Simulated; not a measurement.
# Ni2I4NBe4, PBE: a self-consistent calculation at fixed positions

Program: an electronic-structure code (development build), plane waves with its own PAW datasets. The cell is a stack of two films. It was generated, and needn't be a real material.

## Input

Lengths are in Å, energies in eV and positions fractional. Keys for the starting density, mixing and convergence are left out.

```yaml
crystal:
  lattice:
    - [3.670744, 0.077814, 0.048404]
    - [-0.9135, 3.258422, -0.003066]
    - [0.241321, 0.053358, 19.114209]
  atoms:
    - { symbol: Ni, position: [0.350943, 0.883485, 0.045063] }
    - { symbol: Ni, position: [0.980802, 0.162251, 0.436746] }
    - { symbol: I, position: [0.318496, 0.851216, 0.346715] }
    - { symbol: I, position: [0.987969, 0.218372, 0.727383] }
    - { symbol: I, position: [0.986687, 0.152591, 0.145594] }
    - { symbol: I, position: [0.669363, 0.493354, 0.532748] }
    - { symbol: "N", position: [0.799653, 0.944216, 0.852415] }
    - { symbol: Be, position: [0.287207, 0.44044, 0.941641] }
    - { symbol: Be, position: [0.317539, 0.441982, 0.848072] }
    - { symbol: Be, position: [0.802276, 0.480974, 0.940423] }
    - { symbol: Be, position: [0.316978, 0.968293, 0.935004] }
kpoints:
  mp_grid: { grid: [5, 6, 1], shift: [0.0, 0.0, 0.5] }
magnetization:
  spin_polarized: false
scf:
  occupations: { method: fermi_dirac }
  lower_state_search: "off"
hamiltonian:
  pseudopotentials: { kind: paw }
  xc: pbe
basis:
  ecutwfc: 420
```

## Result

- Free energy: -42477.7335 eV per cell, -3861.6121 eV per atom (its zero depends on the PAW datasets)
- Energy extrapolated to zero smearing: -42477.5620 eV per cell
- Valence electrons: 117
- k-points at the start of the run: 16
- Spin: not polarised

Electrons near each atom are the smooth valence density's integral over a sphere (radii in Å: Ni 1.38, I 1.40, N 1.02, Be 1.31). The spheres may overlap, only waves up to 11 Å⁻¹ are summed, and the values aren't ionic charges.

| Atom | Electrons |
|---|---|
| Ni 1 | 17.25 |
| Ni 2 | 17.35 |
| I 3 | 15.07 |
| I 4 | 14.99 |
| I 5 | 15.05 |
| I 6 | 15.06 |
| N 7 | 4.43 |
| Be 8 | 3.01 |
| Be 9 | 1.78 |
| Be 10 | 2.08 |
| Be 11 | 2.62 |

Long-wave Fourier components of the smooth valence density, as its integral over the cell times exp(-iG·r), in electrons:

| h k l | d, Å | Re | Im |
|---|---|---|---|
| 0 0 1 | 19.109 | -7.92 | -11.2 |
| 0 0 2 | 9.555 | 18.5 | 1.71 |
| 0 0 3 | 6.370 | -4.17 | -36.2 |
| 0 0 4 | 4.777 | 0.73 | -2.37 |
| 0 0 5 | 3.822 | -9.88 | 13.0 |
| 1 0 0 | 3.555 | 18.9 | -6.70 |
| 1 0 1 | 3.511 | -23.0 | -13.0 |
| 1 0 -1 | 3.478 | 7.15 | -17.6 |
| 1 0 2 | 3.361 | -9.45 | 0.64 |
| 1 0 -2 | 3.303 | -18.9 | 1.83 |
| 0 1 0 | 3.277 | 23.9 | -13.1 |
| 0 1 1 | 3.233 | 22.4 | -2.02 |
| 0 1 -1 | 3.227 | 6.62 | 26.1 |
| 0 0 6 | 3.185 | 2.92 | -20.9 |

This state isn't known to be the ground state.
